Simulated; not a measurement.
# SnSe4Cu2Hg, PBE with spin-orbit coupling: a self-consistent calculation at fixed positions

Program: an electronic-structure code (development build), plane waves with its own PAW datasets. The cell is strained, with displaced atoms. It was generated, and needn't be a real material.

## Input

Lengths are in Å, energies in eV and positions fractional. Keys for the starting density, mixing and convergence are left out.

```yaml
crystal:
  lattice:
    - [0.034817, 5.863958, 0.03827]
    - [5.988856, 0.034817, 0.021535]
    - [2.990744, 2.911904, -5.768262]
  atoms:
    - { symbol: Sn, position: [0.507035, 0.497345, 0.997327] }
    - { symbol: Se, position: [0.393833, 0.397732, 0.708943] }
    - { symbol: Se, position: [0.571842, 0.120157, 0.291127] }
    - { symbol: Se, position: [0.898951, 0.867062, 0.728795] }
    - { symbol: Se, position: [0.12189, 0.601118, 0.274531] }
    - { symbol: Cu, position: [0.712383, 0.25635, 0.492797] }
    - { symbol: Cu, position: [0.2772, 0.758661, 0.512537] }
    - { symbol: Hg, position: [0.972871, 0.963657, 0.011457] }
kpoints:
  mp_grid: { grid: [4, 4, 3], shift: [0.5, 0.0, 0.5] }
magnetization:
  noncollinear: true
  spin_orbit: true
scf:
  occupations: { method: fermi_dirac }
hamiltonian:
  pseudopotentials: { kind: paw_fr }
  xc: pbe
basis:
  ecutwfc: 420
```

## Result

- Free energy: -55010.1183 eV per cell, -6876.2648 eV per atom (its zero depends on the PAW datasets)
- Energy extrapolated to zero smearing: -55010.1092 eV per cell
- Valence electrons: 136
- k-points at the start of the run: 24
- Spin: spinor wavefunctions, with every site's spin moment under 0.01 μB

Electrons near each atom are the smooth valence density's integral over a sphere (radii in Å: Sn 1.40, Se 1.40, Cu 1.40, Hg 1.40). The spheres may overlap, only waves up to 11 Å⁻¹ are summed, and the values aren't ionic charges.

| Atom | Electrons |
|---|---|
| Sn 1 | 12.28 |
| Se 2 | 15.10 |
| Se 3 | 15.20 |
| Se 4 | 15.09 |
| Se 5 | 15.04 |
| Cu 6 | 18.56 |
| Cu 7 | 18.71 |
| Hg 8 | 18.58 |

Long-wave Fourier components of the smooth valence density, as its integral over the cell times exp(-iG·r), in electrons:

| h k l | d, Å | Re | Im |
|---|---|---|---|
| 0 0 1 | 5.798 | -17.3 | -0.42 |
| 0 1 0 | 5.336 | 2.54 | 4.33 |
| 0 1 1 | 5.305 | 0.56 | 4.08 |
| 1 0 0 | 5.260 | -3.80 | -0.81 |
| 1 0 1 | 5.205 | 14.0 | 5.80 |
| 1 1 1 | 4.214 | -6.90 | 7.03 |
| 1 -1 0 | 4.165 | -6.16 | -8.47 |
| 1 1 0 | 3.432 | 49.8 | 50.4 |
| 1 -1 -1 | 3.390 | 52.7 | -41.6 |
| 1 1 2 | 3.386 | 52.5 | -43.9 |
| 1 -1 1 | 3.376 | 52.1 | 45.4 |
| 0 1 -1 | 3.258 | 9.02 | 5.70 |
| 1 0 -1 | 3.246 | 13.9 | 2.51 |
| 0 1 2 | 3.237 | 11.3 | 2.32 |

This state isn't known to be the ground state.
